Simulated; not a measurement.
# Sm2Co4, r2SCAN: a self-consistent calculation at fixed positions

Program: an electronic-structure code (development build), plane waves with its own PAW datasets. The cell is a known structure type with other elements put in, then strained and with its atoms displaced. It was generated, and needn't be a real material.

## Input

Lengths are in Å, energies in eV and positions fractional. Keys for the starting density, mixing and convergence are left out.

```yaml
crystal:
  lattice:
    - [0.049885, 3.62156, 3.648347]
    - [3.66118, 0.045686, 3.652545]
    - [3.686927, 3.651505, 0.01994]
  atoms:
    - { symbol: Sm, position: [0.002297, 0.008461, 0.007418] }
    - { symbol: Sm, position: [0.238855, 0.267695, 0.24586] }
    - { symbol: Co, position: [0.643799, 0.600831, 0.639537] }
    - { symbol: Co, position: [0.135017, 0.609152, 0.60404] }
    - { symbol: Co, position: [0.649801, 0.640894, 0.082967] }
    - { symbol: Co, position: [0.610544, 0.125945, 0.660586] }
kpoints:
  mp_grid: { grid: [4, 4, 4], shift: [0.0, 0.5, 0.5] }
magnetization:
  spin_polarized: false
scf:
  occupations: { method: fermi_dirac, width: 0.0858 }
  lower_state_search: standard
hamiltonian:
  pseudopotentials: { kind: paw }
  xc: r2scan
basis:
  ecutwfc: 500
```

## Result

- Free energy: -37031.0982 eV per cell, -6171.8497 eV per atom (its zero depends on the PAW datasets)
- Valence electrons: 100
- Spin: not polarised

Electrons near each atom are the smooth valence density's integral over a sphere (radii in Å: Sm 1.40, Co 1.39). The spheres may overlap, only waves up to 11 Å⁻¹ are summed, and the values aren't ionic charges.

| Atom | Electrons |
|---|---|
| Sm 1 | 13.90 |
| Sm 2 | 13.90 |
| Co 3 | 16.73 |
| Co 4 | 16.75 |
| Co 5 | 16.74 |
| Co 6 | 16.75 |

Long-wave Fourier components of the smooth valence density, as its integral over the cell times exp(-iG·r), in electrons:

| h k l | d, Å | Re | Im |
|---|---|---|---|
| 1 1 1 | 4.241 | -7.85 | -11.2 |
| 0 0 1 | 4.210 | -4.32 | 13.2 |
| 0 1 0 | 4.170 | -11.9 | 6.83 |
| 1 0 0 | 4.164 | -6.95 | 10.1 |
| 0 1 1 | 3.648 | 4.90 | -0.30 |
| 1 1 0 | 3.640 | -4.73 | 0.13 |
| 1 0 1 | 3.613 | -7.10 | -1.29 |
| 1 1 2 | 2.594 | 13.9 | -3.20 |
| 1 2 1 | 2.586 | 14.2 | 0.45 |
| 2 1 1 | 2.570 | 14.6 | -1.97 |
| 1 0 -1 | 2.569 | 15.2 | 10.8 |
| 0 1 -1 | 2.559 | 15.1 | 3.00 |
| 1 -1 0 | 2.541 | 14.0 | -1.39 |
| 1 2 2 | 2.215 | 15.7 | -26.1 |

This state isn't known to be the ground state.
